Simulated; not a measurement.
# Dy2Pd5RuB2, PBE: a self-consistent calculation at fixed positions

Program: an electronic-structure code (development build), plane waves with its own PAW datasets. The cell is a crystal's, with a point defect. It was generated, and needn't be a real material.

## Input

Lengths are in Å, energies in eV and positions fractional. Keys for the starting density, mixing and convergence are left out.

```yaml
crystal:
  lattice:
    - [8.424995, 0.033129, -0.009925]
    - [0.016565, 4.190604, -0.013823]
    - [-0.004962, -0.013823, 4.211616]
  atoms:
    - { symbol: Dy, position: [0.999249, 0.988499, 0.99899] }
    - { symbol: Dy, position: [0.499826, 0.994042, 0.995818] }
    - { symbol: Pd, position: [0.996262, 0.486112, 0.502357] }
    - { symbol: Pd, position: [0.498802, 0.500419, 0.5019] }
    - { symbol: Pd, position: [0.246288, 0.997276, 0.497643] }
    - { symbol: Pd, position: [0.748464, 0.005641, 0.500535] }
    - { symbol: Ru, position: [0.253325, 0.503022, 0.00516] }
    - { symbol: Pd, position: [0.75335, 0.495535, 0.00427] }
    - { symbol: B, position: [0.24192, 0.500619, 0.497022] }
    - { symbol: B, position: [0.747786, 0.500817, 0.492847] }
kpoints:
  mp_grid: { grid: [2, 4, 4], shift: [0.0, 0.5, 0.5] }
magnetization:
  spin_polarized: false
scf:
  occupations: { method: fermi_dirac }
  lower_state_search: "off"
hamiltonian:
  pseudopotentials: { kind: paw }
  xc: pbe
basis:
  ecutwfc: 420
```

## Result

- Free energy: -62263.4953 eV per cell, -6226.3495 eV per atom (its zero depends on the PAW datasets)
- Energy extrapolated to zero smearing: -62262.6395 eV per cell
- Valence electrons: 152
- k-points at the start of the run: 16
- Spin: not polarised

Electrons near each atom are the smooth valence density's integral over a sphere (radii in Å: Dy 1.40, Pd 1.40, Ru 1.40, B 1.15). The spheres may overlap, only waves up to 11 Å⁻¹ are summed, and the values aren't ionic charges.

| Atom | Electrons |
|---|---|
| Dy 1 | 18.04 |
| Dy 2 | 18.04 |
| Pd 3 | 17.59 |
| Pd 4 | 17.53 |
| Pd 5 | 17.58 |
| Pd 6 | 17.58 |
| Ru 7 | 15.31 |
| Pd 8 | 17.56 |
| B 9 | 3.36 |
| B 10 | 3.32 |

Long-wave Fourier components of the smooth valence density, as its integral over the cell times exp(-iG·r), in electrons:

| h k l | d, Å | Re | Im |
|---|---|---|---|
| 1 0 0 | 8.425 | 0.37 | 2.32 |
| 2 0 0 | 4.212 | 0.29 | 0.97 |
| 0 0 1 | 4.212 | -3.69 | -0.20 |
| 0 1 0 | 4.190 | 0.28 | 0.08 |
| 1 0 -1 | 3.771 | 0.02 | 2.05 |
| 1 1 0 | 3.764 | 1.44 | -2.89 |
| 1 0 1 | 3.764 | -0.41 | 1.53 |
| 1 -1 0 | 3.740 | -1.23 | -1.47 |
| 2 1 0 | 2.983 | 2.79 | -1.29 |
| 2 0 -1 | 2.982 | 6.69 | -0.32 |
| 0 1 -1 | 2.980 | 6.60 | 1.73 |
| 2 0 1 | 2.975 | 6.69 | 2.84 |
| 0 1 1 | 2.961 | 6.57 | 3.10 |
| 2 -1 0 | 2.959 | 2.65 | -2.77 |

This state isn't known to be the ground state.
